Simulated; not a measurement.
# Al2K2O4, a composed functional: a self-consistent calculation at fixed positions

Program: an electronic-structure code (development build), plane waves with its own PAW datasets. The cell is strained, with displaced atoms. It was generated, and needn't be a real material.

## Input

Lengths are in Å, energies in eV and positions fractional. Keys for the starting density, mixing and convergence are left out.

```yaml
crystal:
  lattice:
    - [-0.006075, 4.104425, 4.074637]
    - [4.098176, 0.129026, 3.939536]
    - [4.029584, 3.900733, 0.197617]
  atoms:
    - { symbol: Al, position: [0.105447, 0.111758, 0.186156] }
    - { symbol: Al, position: [0.860889, 0.875795, 0.913009] }
    - { symbol: K, position: [0.385771, 0.413316, 0.324307] }
    - { symbol: K, position: [0.646953, 0.652944, 0.548632] }
    - { symbol: O, position: [0.008744, 0.960843, 0.998608] }
    - { symbol: O, position: [0.519166, 0.976834, 0.01121] }
    - { symbol: O, position: [0.975681, 0.019579, 0.502905] }
    - { symbol: O, position: [0.009725, 0.513424, 0.988826] }
kpoints:
  mp_grid: { grid: [4, 4, 4], shift: [0.5, 0.0, 0.0] }
magnetization:
  spin_polarized: false
scf:
  occupations: { method: fermi_dirac }
  lower_state_search: "off"
hamiltonian:
  pseudopotentials: { kind: paw }
  xc: { exchange: r2scan, correlation: pbesol }
basis:
  ecutwfc: 500
```

## Result

- Free energy: -6463.6961 eV per cell, -807.9620 eV per atom (its zero depends on the PAW datasets)
- Energy extrapolated to zero smearing: -6463.6961 eV per cell
- Valence electrons: 48
- k-points at the start of the run: 32
- Spin: not polarised

Electrons near each atom are the smooth valence density's integral over a sphere (radii in Å: Al 1.40, K 1.40, O 0.95). The spheres may overlap, only waves up to 11 Å⁻¹ are summed, and the values aren't ionic charges.

| Atom | Electrons |
|---|---|
| Al 1 | 5.05 |
| Al 2 | 6.34 |
| K 3 | 7.81 |
| K 4 | 7.84 |
| O 5 | 5.90 |
| O 6 | 5.86 |
| O 7 | 6.05 |
| O 8 | 5.88 |

Long-wave Fourier components of the smooth valence density, as the integral over the cell of the density times exp(-iG·r), in electrons:

| h k l | d, Å | Re | Im |
|---|---|---|---|
| 1 0 0 | 4.717 | 4.05 | 2.07 |
| 1 1 1 | 4.709 | -4.56 | 2.86 |
| 0 1 0 | 4.498 | 3.30 | 4.06 |
| 0 0 1 | 4.397 | 3.43 | -4.20 |
| 0 1 1 | 4.066 | 1.17 | 2.93 |
| 1 0 1 | 3.927 | 0.61 | 0.30 |
| 1 1 0 | 3.897 | 0.04 | 1.87 |
| 2 1 1 | 2.892 | -10.4 | -0.03 |
| 1 -1 0 | 2.853 | 10.0 | 2.08 |
| 1 2 1 | 2.838 | -10.5 | 2.56 |
| 1 1 2 | 2.797 | -8.64 | -2.52 |
| 1 0 -1 | 2.790 | 8.60 | -5.55 |
| 0 1 -1 | 2.656 | 7.46 | -1.83 |
| 1 -1 -1 | 2.456 | -14.1 | 0.60 |

This state isn't known to be the ground state.
